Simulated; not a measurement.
# N2H12B2, a composed functional: a self-consistent calculation at fixed positions

Program: an electronic-structure code (development build), plane waves with its own PAW datasets. The cell is strained, with displaced atoms. It was generated, and needn't be a real material.

## Input

Lengths are in Å, energies in eV and positions fractional. Keys for the starting density, mixing and convergence are left out.

```yaml
crystal:
  lattice:
    - [5.498439, -0.046253, 0.001644]
    - [-0.041897, 4.914281, 0.009263]
    - [0.00152, 0.009451, 4.967382]
  atoms:
    - { symbol: "N", position: [0.99656, 0.234864, 0.317668] }
    - { symbol: "N", position: [0.497132, 0.763241, 0.815708] }
    - { symbol: H, position: [0.998137, 0.454762, 0.344369] }
    - { symbol: H, position: [0.498919, 0.545008, 0.845991] }
    - { symbol: H, position: [0.14122, 0.145237, 0.39812] }
    - { symbol: H, position: [0.35568, 0.850919, 0.895433] }
    - { symbol: H, position: [0.85991, 0.150414, 0.39587] }
    - { symbol: H, position: [0.637144, 0.854458, 0.898408] }
    - { symbol: B, position: [0.001381, 0.187599, 0.994216] }
    - { symbol: B, position: [0.499841, 0.816162, 0.501466] }
    - { symbol: H, position: [0.000624, 0.955868, 0.944647] }
    - { symbol: H, position: [0.502326, 0.040041, 0.439616] }
    - { symbol: H, position: [0.185205, 0.271432, 0.90446] }
    - { symbol: H, position: [0.319314, 0.732694, 0.402334] }
    - { symbol: H, position: [0.813068, 0.267494, 0.900873] }
    - { symbol: H, position: [0.686055, 0.733628, 0.397979] }
kpoints:
  mp_grid: { grid: [4, 4, 4], shift: [0.0, 0.5, 0.0] }
magnetization:
  spin_polarized: false
scf:
  occupations: { method: fermi_dirac, width: 0.1098 }
  lower_state_search: "off"
hamiltonian:
  pseudopotentials: { kind: paw }
  xc: { exchange: rpbe, correlation: none }
basis:
  ecutwfc: 420
```

## Result

- Free energy: -1249.9573 eV per cell, -78.1223 eV per atom (its zero depends on the PAW datasets)
- Energy extrapolated to zero smearing: -1249.9573 eV per cell
- Valence electrons: 28
- k-points at the start of the run: 32
- Spin: not polarised

Electrons near each atom are the smooth valence density's integral over a sphere (radii in Å: N 1.02, H 0.66, B 1.15). The spheres may overlap, only waves up to 11 Å⁻¹ are summed, and the values aren't ionic charges.

| Atom | Electrons |
|---|---|
| N 1 | 5.61 |
| N 2 | 5.62 |
| H 3 | 0.83 |
| H 4 | 0.84 |
| H 5 | 1.00 |
| H 6 | 1.04 |
| H 7 | 1.13 |
| H 8 | 1.04 |
| B 9 | 3.74 |
| B 10 | 3.83 |
| H 11 | 0.85 |
| H 12 | 0.87 |
| H 13 | 0.84 |
| H 14 | 0.84 |
| H 15 | 0.82 |
| H 16 | 0.81 |

Long-wave Fourier components of the smooth valence density, as its integral over the cell times exp(-iG·r), in electrons:

| h k l | d, Å | Re | Im |
|---|---|---|---|
| 1 0 0 | 5.498 | -0.02 | 0.01 |
| 0 0 1 | 4.967 | -0.04 | 0.06 |
| 0 1 0 | 4.914 | 4.23 | 0.01 |
| 1 -1 0 | 3.695 | -0.18 | 13.7 |
| 1 0 1 | 3.687 | 1.31 | -7.68 |
| 1 0 -1 | 3.685 | 0.94 | 7.46 |
| 1 1 0 | 3.633 | 0.17 | -13.5 |
| 0 1 1 | 3.500 | -6.62 | -0.53 |
| 0 1 -1 | 3.487 | 6.44 | -0.44 |
| 1 -1 -1 | 2.968 | 2.09 | -0.21 |
| 1 -1 1 | 2.961 | 2.00 | 0.10 |
| 1 1 1 | 2.937 | 2.02 | 0.27 |
| 1 1 -1 | 2.928 | 1.92 | -0.14 |
| 2 0 0 | 2.749 | 8.92 | 0.25 |

This state isn't known to be the ground state.
